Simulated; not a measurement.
# Ga2Na2As4K4, a composed functional: a self-consistent calculation at fixed positions

Program: an electronic-structure code (development build), plane waves with its own PAW datasets. The cell is a slab in vacuum. It was generated, and needn't be a real material.

## Input

Lengths are in Å, energies in eV and positions fractional. Keys for the starting density, mixing and convergence are left out.

```yaml
crystal:
  lattice:
    - [8.899618, 0.0, 0.0]
    - [2.910341, -6.175742, 0.0]
    - [0.0, 0.0, 22.1098371]
  atoms:
    - { symbol: Ga, position: [0.882194, 0.56252, 0.45273132] }
    - { symbol: Ga, position: [0.67544, 0.686717, 0.56945958] }
    - { symbol: Na, position: [0.701695, 0.172716, 0.5686789] }
    - { symbol: Na, position: [0.901704, 0.040878, 0.43525822] }
    - { symbol: As, position: [0.148785, 0.652407, 0.38444426] }
    - { symbol: As, position: [0.495378, 0.590084, 0.61555574] }
    - { symbol: As, position: [0.629454, 0.906595, 0.49210618] }
    - { symbol: As, position: [0.984084, 0.303603, 0.51848117] }
    - { symbol: K, position: [0.579722, 0.448042, 0.45096335] }
    - { symbol: K, position: [0.102416, 0.745515, 0.54660607] }
    - { symbol: K, position: [0.295431, 0.123232, 0.41247459] }
    - { symbol: K, position: [0.360823, 0.066175, 0.58739349] }
kpoints:
  mp_grid: { grid: [3, 3, 1], shift: [0.0, 0.5, 0.0] }
magnetization:
  spin_polarized: false
scf:
  occupations: { method: gaussian, width: 0.0205 }
  lower_state_search: "off"
hamiltonian:
  pseudopotentials: { kind: paw }
  xc: { exchange: rpbe, correlation: pbe }
efield:
  axis: 3
  dipole_correction: true
  amplitude: 0.026
basis:
  ecutwfc: 420
```

## Result

- Free energy: -36172.2195 eV per cell, -3014.3516 eV per atom (its zero depends on the PAW datasets)
- Energy extrapolated to zero smearing: -36172.2195 eV per cell
- Valence electrons: 140
- k-points at the start of the run: 5
- Spin: not polarised

Electrons near each atom are the smooth valence density's integral over a sphere (radii in Å: Ga 1.40, Na 1.40, As 1.40, K 1.40). The spheres may overlap, only waves up to 11 Å⁻¹ are summed, and the values aren't ionic charges.

| Atom | Electrons |
|---|---|
| Ga 1 | 12.09 |
| Ga 2 | 12.32 |
| Na 3 | 8.32 |
| Na 4 | 8.30 |
| As 5 | 13.75 |
| As 6 | 14.09 |
| As 7 | 14.28 |
| As 8 | 14.20 |
| K 9 | 7.86 |
| K 10 | 7.82 |
| K 11 | 7.83 |
| K 12 | 7.89 |

Long-wave Fourier components of the smooth valence density, as its integral over the cell times exp(-iG·r), in electrons:

| h k l | d, Å | Re | Im |
|---|---|---|---|
| 0 0 1 | 22.110 | -124 | 2.69 |
| 0 0 2 | 11.055 | 83.7 | -4.53 |
| 1 0 0 | 8.050 | -1.47 | 16.9 |
| 1 0 1 | 7.565 | -9.83 | -38.8 |
| 1 0 -1 | 7.565 | 8.15 | -0.01 |
| 0 0 3 | 7.370 | -35.6 | 4.91 |
| 1 0 2 | 6.508 | 19.4 | 53.7 |
| 1 0 -2 | 6.508 | -6.45 | -4.21 |
| 1 1 0 | 6.389 | -7.17 | -10.7 |
| 0 1 0 | 6.176 | -11.6 | 16.2 |
| 1 1 1 | 6.138 | 23.9 | 14.7 |
| 1 1 -1 | 6.138 | -4.51 | 7.33 |
| 0 1 1 | 5.948 | 7.48 | -13.1 |
| 0 1 -1 | 5.948 | 8.62 | -11.1 |

This state isn't known to be the ground state.
